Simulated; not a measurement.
# O4Na2Mn2, r2SCAN: a self-consistent calculation at fixed positions

Program: an electronic-structure code (development build), plane waves with its own PAW datasets. The cell matches entry 1527537 of the Crystallography Open Database, at 1.028 times its volume per atom.

## Input

Lengths are in Å, energies in eV and positions fractional. Keys for the starting density, mixing and convergence are left out.

```yaml
crystal:
  lattice:
    - [2.88569756, 0.0, 0.0]
    - [0.0, 6.39718472, 0.0]
    - [0.0, 0.0, 4.82968269]
  atoms:
    - { symbol: O, position: [0.25, 0.172, 0.75], spin: 0.0 }
    - { symbol: O, position: [0.75, 0.828, 0.25], spin: 0.0 }
    - { symbol: Na, position: [0.25, 0.133, 0.25], spin: 0.0 }
    - { symbol: Na, position: [0.75, 0.867, 0.75], spin: 0.0 }
    - { symbol: O, position: [0.25, 0.582, 0.75], spin: 0.0 }
    - { symbol: O, position: [0.75, 0.418, 0.25], spin: 0.0 }
    - { symbol: Mn, position: [0.25, 0.6265, 0.25], spin: 4.5 }
    - { symbol: Mn, position: [0.75, 0.3735, 0.75], spin: -4.5 }
kpoints:
  mp_grid: { grid: [6, 3, 4], shift: [0.0, 0.0, 0.0] }
magnetization:
  spin_polarized: true
scf:
  occupations: { method: tetrahedron }
hamiltonian:
  pseudopotentials: { kind: paw }
  xc: r2scan
basis:
  ecutwfc: 500
```

## Result

- Free energy: -13065.5029 eV per cell, -1633.1879 eV per atom (its zero depends on the PAW datasets)
- Valence electrons: 72
- k-points at the start of the run: 24
- Spin: collinear
- Total spin moment of the cell: about 0.0 μB

Electrons near each atom are the smooth valence density's integral over a sphere (radii in Å: O 0.95, Na 1.40, Mn 1.40). The spheres may overlap, only waves up to 11 Å⁻¹ are summed, and the values aren't ionic charges. The spin moments are the program's own, from other spheres that don't overlap.

| Atom | Electrons | Spin moment, μB |
|---|---|---|
| O 1 | 5.73 | -0.04 |
| O 2 | 5.73 | 0.04 |
| Na 3 | 8.48 | 0.00 |
| Na 4 | 8.48 | 0.00 |
| O 5 | 5.73 | 0.07 |
| O 6 | 5.73 | -0.07 |
| Mn 7 | 14.86 | 3.28 |
| Mn 8 | 14.86 | -3.28 |

Long-wave Fourier components of the smooth valence density, as its integral over the cell times exp(-iG·r), in electrons:

| h k l | d, Å | Re | Im |
|---|---|---|---|
| 0 1 0 | 6.397 | -12.4 | 0.00 |
| 0 1 1 | 3.854 | 9.72 | 0.00 |
| 0 1 -1 | 3.854 | -9.72 | 0.00 |
| 0 2 0 | 3.199 | -2.23 | 0.00 |
| 0 2 1 | 2.667 | -17.5 | 0.00 |
| 0 2 -1 | 2.667 | 17.5 | 0.00 |
| 1 1 0 | 2.631 | 0.84 | 0.00 |
| 1 -1 0 | 2.631 | -0.84 | 0.00 |
| 1 0 1 | 2.477 | -14.7 | 0.00 |
| 1 0 -1 | 2.477 | 14.7 | 0.00 |
| 0 0 2 | 2.415 | -44.9 | 0.00 |
| 1 1 1 | 2.310 | 1.20 | 0.00 |
| 1 1 -1 | 2.310 | -1.20 | 0.00 |
| 1 -1 1 | 2.310 | 1.20 | 0.00 |

This state isn't known to be the ground state.
